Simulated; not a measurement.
# Sn2S2Ni3, LDA with spin-orbit coupling: a self-consistent calculation at fixed positions

Program: an electronic-structure code (development build), plane waves with its own PAW datasets. The cell is strained, with displaced atoms. It was generated, and needn't be a real material.

## Input

Lengths are in Å, energies in eV and positions fractional. Keys for the starting density, mixing and convergence are left out.

```yaml
crystal:
  lattice:
    - [5.282095, 0.022595, -0.051867]
    - [2.606275, 4.627703, -0.022462]
    - [2.550341, 1.531406, 4.512027]
  atoms:
    - { symbol: Sn, position: [0.517068, 0.501625, 0.519139] }
    - { symbol: S, position: [0.190701, 0.23208, 0.222445] }
    - { symbol: S, position: [0.770816, 0.768794, 0.800606] }
    - { symbol: Sn, position: [0.980758, 0.985022, 0.051814] }
    - { symbol: Ni, position: [0.016404, 0.486114, 0.490231], spin: 2, spin_axis: [0.4719, 0.28336, 0.83488] }
    - { symbol: Ni, position: [0.505158, 0.979309, 0.494872], spin: 2, spin_axis: [0.4719, 0.28336, 0.83488] }
    - { symbol: Ni, position: [0.485934, 0.523624, 0.978302], spin: 2, spin_axis: [0.4719, 0.28336, 0.83488] }
kpoints:
  mp_grid: { grid: [4, 4, 4], shift: [0.0, 0.5, 0.0] }
magnetization:
  noncollinear: true
  spin_orbit: true
scf:
  occupations: { method: fermi_dirac, width: 0.0404 }
hamiltonian:
  pseudopotentials: { kind: paw_fr }
  xc: lda
basis:
  ecutwfc: 420
```

## Result

- Free energy: -30825.9282 eV per cell, -4403.7040 eV per atom (its zero depends on the PAW datasets)
- Energy extrapolated to zero smearing: -30825.9197 eV per cell
- Valence electrons: 94
- k-points at the start of the run: 64
- Spin: spinor wavefunctions, with every site's spin moment under 0.01 μB

Electrons near each atom are the smooth valence density's integral over a sphere (radii in Å: Sn 1.40, S 1.32, Ni 1.38). The spheres may overlap, only waves up to 11 Å⁻¹ are summed, and the values aren't ionic charges.

| Atom | Electrons |
|---|---|
| Sn 1 | 12.35 |
| S 2 | 5.63 |
| S 3 | 5.57 |
| Sn 4 | 12.32 |
| Ni 5 | 18.23 |
| Ni 6 | 18.13 |
| Ni 7 | 18.18 |

Long-wave Fourier components of the smooth valence density, as its integral over the cell times exp(-iG·r), in electrons:

| h k l | d, Å | Re | Im |
|---|---|---|---|
| 0 0 1 | 4.536 | -14.4 | -1.58 |
| 1 0 0 | 4.379 | -13.7 | 0.15 |
| 0 1 0 | 4.376 | -14.6 | 4.10 |
| 1 1 1 | 4.306 | 42.2 | 5.03 |
| 1 1 0 | 3.843 | -2.46 | -1.98 |
| 0 1 1 | 3.814 | -2.56 | -3.02 |
| 1 0 1 | 3.767 | -1.93 | -7.14 |
| 1 0 -1 | 2.762 | 5.73 | 6.13 |
| 0 1 -1 | 2.743 | 6.13 | 6.90 |
| 1 1 2 | 2.698 | 3.38 | -6.59 |
| 1 -1 0 | 2.663 | 5.73 | 7.54 |
| 1 2 1 | 2.655 | 4.22 | 0.78 |
| 2 1 1 | 2.640 | 4.03 | -5.95 |
| 1 1 -1 | 2.366 | 34.8 | 0.82 |

This state isn't known to be the ground state.
